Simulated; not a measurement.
# Pb2Se2, PBE with spin-orbit coupling: a self-consistent calculation at fixed positions

Program: an electronic-structure code (development build), plane waves with its own PAW datasets. The cell is strained, with displaced atoms. It was generated, and needn't be a real material.

## Input

Lengths are in Å, energies in eV and positions fractional. Keys for the starting density, mixing and convergence are left out.

```yaml
crystal:
  lattice:
    - [-3.021806, 0.046034, 3.165267]
    - [2.960004, 0.106731, 3.103466]
    - [0.060697, 6.006508, 0.152765]
  atoms:
    - { symbol: Pb, position: [0.071328, 0.957725, 0.070557] }
    - { symbol: Pb, position: [0.41183, 0.45243, 0.492592] }
    - { symbol: Se, position: [0.912077, 0.021187, 0.526166] }
    - { symbol: Se, position: [0.442289, 0.479647, 0.000742] }
kpoints:
  mp_grid: { grid: [4, 4, 3], shift: [0.0, 0.5, 0.0] }
magnetization:
  noncollinear: true
  spin_orbit: true
scf:
  occupations: { method: fermi_dirac }
hamiltonian:
  pseudopotentials: { kind: paw_fr }
  xc: pbe
basis:
  ecutwfc: 420
```

## Result

- Free energy: -34829.8983 eV per cell, -8707.4746 eV per atom (its zero depends on the PAW datasets)
- Energy extrapolated to zero smearing: -34829.8964 eV per cell
- Valence electrons: 60
- k-points at the start of the run: 24
- Spin: spinor wavefunctions, with every site's spin moment under 0.01 μB

Electrons near each atom are the smooth valence density's integral over a sphere (radii in Å: Pb 1.40, Se 1.40). The spheres may overlap, only waves up to 11 Å⁻¹ are summed, and the values aren't ionic charges.

| Atom | Electrons |
|---|---|
| Pb 1 | 12.04 |
| Pb 2 | 11.95 |
| Se 3 | 14.98 |
| Se 4 | 15.04 |

Long-wave Fourier components of the smooth valence density, as its integral over the cell times exp(-iG·r), in electrons:

| h k l | d, Å | Re | Im |
|---|---|---|---|
| 0 0 1 | 6.000 | -0.89 | -3.21 |
| 1 0 0 | 4.371 | -0.52 | -7.33 |
| 0 1 0 | 4.280 | 0.08 | -3.72 |
| 0 1 1 | 3.568 | -6.70 | 3.44 |
| 1 0 1 | 3.566 | -9.71 | -10.6 |
| 1 0 -1 | 3.500 | -4.02 | -7.97 |
| 0 1 -1 | 3.406 | -8.86 | 5.63 |
| 1 1 0 | 3.131 | 33.0 | 14.3 |
| 0 0 2 | 3.000 | 33.4 | -8.71 |
| 1 -1 0 | 2.990 | 31.9 | 6.54 |
| 1 1 1 | 2.835 | 0.48 | -7.38 |
| 1 1 -1 | 2.720 | 2.28 | -3.80 |
| 1 -1 -1 | 2.699 | 3.04 | -8.28 |
| 1 -1 1 | 2.654 | -2.47 | -10.6 |

This state isn't known to be the ground state.
